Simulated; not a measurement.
# AuS9Pb6, a composed functional: a self-consistent calculation at fixed positions

Program: an electronic-structure code (development build), plane waves with its own PAW datasets. The cell is a known structure type with other elements put in, at an estimated volume. It was generated, and needn't be a real material.

## Input

Lengths are in Å, energies in eV and positions fractional. Keys for the starting density, mixing and convergence are left out.

```yaml
crystal:
  lattice:
    - [0.0, 4.059272, 0.0]
    - [6.947986, -2.029636, 0.0]
    - [1.930515, 0.0, -14.663687]
  atoms:
    - { symbol: Au, position: [0.5, 0.0, 0.5] }
    - { symbol: S, position: [0.0882, 0.1764, 0.7712] }
    - { symbol: S, position: [0.9118, 0.8236, 0.2288] }
    - { symbol: S, position: [0.2108, 0.4216, 0.1256] }
    - { symbol: S, position: [0.7892, 0.5784, 0.8744] }
    - { symbol: Pb, position: [0.4475, 0.895, 0.8124] }
    - { symbol: Pb, position: [0.5525, 0.105, 0.1876] }
    - { symbol: Pb, position: [0.1511, 0.3022, 0.932] }
    - { symbol: Pb, position: [0.8489, 0.6978, 0.068] }
    - { symbol: S, position: [0.1388, 0.2776, 0.5374] }
    - { symbol: S, position: [0.8612, 0.7224, 0.4626] }
    - { symbol: S, position: [0.5, 0.0, 0.0] }
    - { symbol: Pb, position: [0.2496, 0.4992, 0.3778] }
    - { symbol: Pb, position: [0.7504, 0.5008, 0.6222] }
    - { symbol: S, position: [0.3872, 0.7744, 0.6529] }
    - { symbol: S, position: [0.6128, 0.2256, 0.3471] }
kpoints:
  mp_grid: { grid: [5, 3, 2], shift: [0.0, 0.5, 0.0] }
magnetization:
  spin_polarized: false
scf:
  occupations: { method: cold, width: 0.2825 }
  lower_state_search: "off"
hamiltonian:
  pseudopotentials: { kind: paw }
  xc: { exchange: r2scan, correlation: pbe }
basis:
  ecutwfc: 500
```

## Result

- Free energy: -92833.6652 eV per cell, -5802.1041 eV per atom (its zero depends on the PAW datasets)
- Energy extrapolated to zero smearing: -92833.6597 eV per cell
- Valence electrons: 157
- k-points at the start of the run: 16
- Spin: not polarised

Electrons near each atom are the smooth valence density's integral over a sphere (radii in Å: Au 1.40, S 1.32, Pb 1.40). The spheres may overlap, only waves up to 11 Å⁻¹ are summed, and the values aren't ionic charges.

| Atom | Electrons |
|---|---|
| Au 1 | 17.55 |
| S 2 | 5.23 |
| S 3 | 5.23 |
| S 4 | 5.21 |
| S 5 | 5.21 |
| Pb 6 | 11.84 |
| Pb 7 | 11.84 |
| Pb 8 | 11.84 |
| Pb 9 | 11.84 |
| S 10 | 5.21 |
| S 11 | 5.21 |
| S 12 | 5.23 |
| Pb 13 | 11.85 |
| Pb 14 | 11.85 |
| S 15 | 5.27 |
| S 16 | 5.27 |

Long-wave Fourier components of the smooth valence density, as its integral over the cell times exp(-iG·r), in electrons:

| h k l | d, Å | Re | Im |
|---|---|---|---|
| 0 0 1 | 14.664 | -5.52 | 0.00 |
| 0 0 2 | 7.332 | 17.7 | 0.00 |
| 0 1 0 | 6.888 | 4.76 | 0.00 |
| 0 1 1 | 6.574 | -3.96 | 0.00 |
| 0 1 -1 | 5.943 | 4.62 | 0.00 |
| 0 1 2 | 5.383 | 5.65 | 0.00 |
| 0 0 3 | 4.888 | -18.4 | 0.00 |
| 0 1 -2 | 4.722 | -10.5 | 0.00 |
| 0 1 3 | 4.257 | -17.9 | 0.00 |
| 1 0 0 | 3.894 | -17.0 | 0.00 |
| 1 -1 0 | 3.894 | -17.0 | 0.00 |
| 1 0 1 | 3.798 | 16.6 | 0.00 |
| 1 -1 -1 | 3.798 | 16.6 | 0.00 |
| 0 1 -3 | 3.761 | -46.8 | 0.00 |

This state isn't known to be the ground state.
